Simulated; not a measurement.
# MnO, a composed functional: a self-consistent calculation at fixed positions

Program: an electronic-structure code (development build), plane waves with its own PAW datasets. The cell is a known structure type with other elements put in, at an estimated volume. It was generated, and needn't be a real material.

## Input

Lengths are in Å, energies in eV and positions fractional. Keys for the starting density, mixing and convergence are left out.

```yaml
crystal:
  lattice:
    - [0.0, 2.139318, 2.139318]
    - [2.139318, 0.0, 2.139318]
    - [2.139318, 2.139318, 0.0]
  atoms:
    - { symbol: Mn, position: [0.0, 0.0, 0.0], spin: 4.5 }
    - { symbol: O, position: [0.5, 0.5, 0.5], spin: 0.0 }
kpoints:
  mp_grid: { grid: [7, 7, 7], shift: [0, 0, 0] }
magnetization:
  spin_polarized: true
scf:
  occupations: { method: cold, width: 0.261 }
hamiltonian:
  pseudopotentials: { kind: paw }
  xc: { preset: r2scan0, exx: 0.069 }
basis:
  ecutwfc: 500
```

## Result

- Free energy: -4473.1159 eV per cell, -2236.5580 eV per atom (its zero depends on the PAW datasets)
- Energy extrapolated to zero smearing: -4473.1174 eV per cell
- Valence electrons: 21
- k-points at the start of the run: 20
- Spin: collinear
- Total spin moment of the cell: about 5.0 μB

Electrons near each atom are the smooth valence density's integral over a sphere (radii in Å: Mn 1.40, O 0.95). The spheres may overlap, only waves up to 11 Å⁻¹ are summed, and the values aren't ionic charges. The spin moments are the program's own, from other spheres that don't overlap.

| Atom | Electrons | Spin moment, μB |
|---|---|---|
| Mn 1 | 14.49 | 4.20 |
| O 2 | 5.82 | 0.29 |

Long-wave Fourier components of the smooth valence density, as its integral over the cell times exp(-iG·r), in electrons:

| h k l | d, Å | Re | Im |
|---|---|---|---|
| 0 0 1 | 2.470 | 5.24 | 0.00 |
| 0 1 0 | 2.470 | 5.24 | 0.00 |
| 1 0 0 | 2.470 | 5.24 | 0.00 |
| 1 1 1 | 2.470 | 5.24 | 0.00 |
| 0 1 1 | 2.139 | 11.5 | 0.00 |
| 1 0 1 | 2.139 | 11.5 | 0.00 |
| 1 1 0 | 2.139 | 11.5 | 0.00 |
| 0 1 -1 | 1.513 | 7.22 | 0.00 |
| 1 0 -1 | 1.513 | 7.22 | 0.00 |
| 1 1 2 | 1.513 | 7.22 | 0.00 |
| 1 2 1 | 1.513 | 7.22 | 0.00 |
| 1 -1 0 | 1.513 | 7.22 | 0.00 |
| 2 1 1 | 1.513 | 7.22 | 0.00 |
| 0 1 2 | 1.290 | 2.88 | 0.00 |

This state isn't known to be the ground state.
